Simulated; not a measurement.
# N6ZrScAl6, PBE: a self-consistent calculation at fixed positions

Program: an electronic-structure code (development build), plane waves with its own PAW datasets. The cell is a crystal's, with a point defect. It was generated, and needn't be a real material.

## Input

Lengths are in Å, energies in eV and positions fractional. Keys for the starting density, mixing and convergence are left out.

```yaml
crystal:
  lattice:
    - [3.43054, -0.008415, -0.00571]
    - [-1.722558, 2.989858, 0.006987]
    - [-0.028551, 0.023856, 17.054503]
  atoms:
    - { symbol: "N", position: [0.250381, 0.649274, 0.252928] }
    - { symbol: "N", position: [0.693787, 0.347488, 0.740892] }
    - { symbol: "N", position: [0.269815, 0.634415, 0.580143] }
    - { symbol: "N", position: [0.695131, 0.377633, 0.094788] }
    - { symbol: "N", position: [0.377008, 0.701892, 0.916772] }
    - { symbol: "N", position: [0.603582, 0.329066, 0.420453] }
    - { symbol: Zr, position: [0.974759, 0.025308, 0.001082] }
    - { symbol: Sc, position: [0.001205, 0.012427, 0.501125] }
    - { symbol: Al, position: [0.350312, 0.723348, 0.134875] }
    - { symbol: Al, position: [0.567173, 0.307353, 0.62502] }
    - { symbol: Al, position: [0.232913, 0.645456, 0.384868] }
    - { symbol: Al, position: [0.654584, 0.350702, 0.867294] }
    - { symbol: Al, position: [0.336841, 0.675079, 0.737025] }
    - { symbol: Al, position: [0.666048, 0.383591, 0.241496] }
kpoints:
  mp_grid: { grid: [6, 6, 1], shift: [0.5, 0.5, 0.5] }
magnetization:
  spin_polarized: false
scf:
  occupations: { method: fermi_dirac }
  lower_state_search: "off"
hamiltonian:
  pseudopotentials: { kind: paw }
  xc: pbe
basis:
  ecutwfc: 420
```

## Result

- Free energy: -11854.1353 eV per cell, -846.7239 eV per atom (its zero depends on the PAW datasets)
- Energy extrapolated to zero smearing: -11854.0218 eV per cell
- Valence electrons: 71
- k-points at the start of the run: 18
- Spin: not polarised

Electrons near each atom are the smooth valence density's integral over a sphere (radii in Å: N 1.02, Zr 1.40, Sc 1.40, Al 1.40). The spheres may overlap, only waves up to 11 Å⁻¹ are summed, and the values aren't ionic charges.

| Atom | Electrons |
|---|---|
| N 1 | 5.01 |
| N 2 | 5.00 |
| N 3 | 4.82 |
| N 4 | 4.81 |
| N 5 | 4.81 |
| N 6 | 4.85 |
| Zr 7 | 10.10 |
| Sc 8 | 9.88 |
| Al 9 | 2.65 |
| Al 10 | 2.63 |
| Al 11 | 2.48 |
| Al 12 | 2.29 |
| Al 13 | 2.68 |
| Al 14 | 2.85 |

Long-wave Fourier components of the smooth valence density, as its integral over the cell times exp(-iG·r), in electrons:

| h k l | d, Å | Re | Im |
|---|---|---|---|
| 0 0 1 | 17.054 | -0.17 | -0.20 |
| 0 0 2 | 8.527 | 15.7 | -1.65 |
| 0 0 3 | 5.685 | -0.68 | 0.03 |
| 0 0 4 | 4.264 | 13.3 | 2.11 |
| 0 0 5 | 3.411 | -2.08 | 0.81 |
| 0 1 0 | 2.986 | -0.57 | -0.87 |
| 1 -1 0 | 2.981 | 0.26 | 0.29 |
| 1 0 0 | 2.968 | 2.90 | -0.13 |
| 0 1 1 | 2.942 | 0.58 | 1.72 |
| 0 1 -1 | 2.939 | -0.12 | 0.33 |
| 1 -1 -1 | 2.938 | 0.40 | 2.08 |
| 1 -1 1 | 2.934 | -1.74 | 2.60 |
| 1 0 -1 | 2.925 | 0.23 | 3.86 |
| 1 0 1 | 2.924 | -2.06 | 1.88 |

This state isn't known to be the ground state.
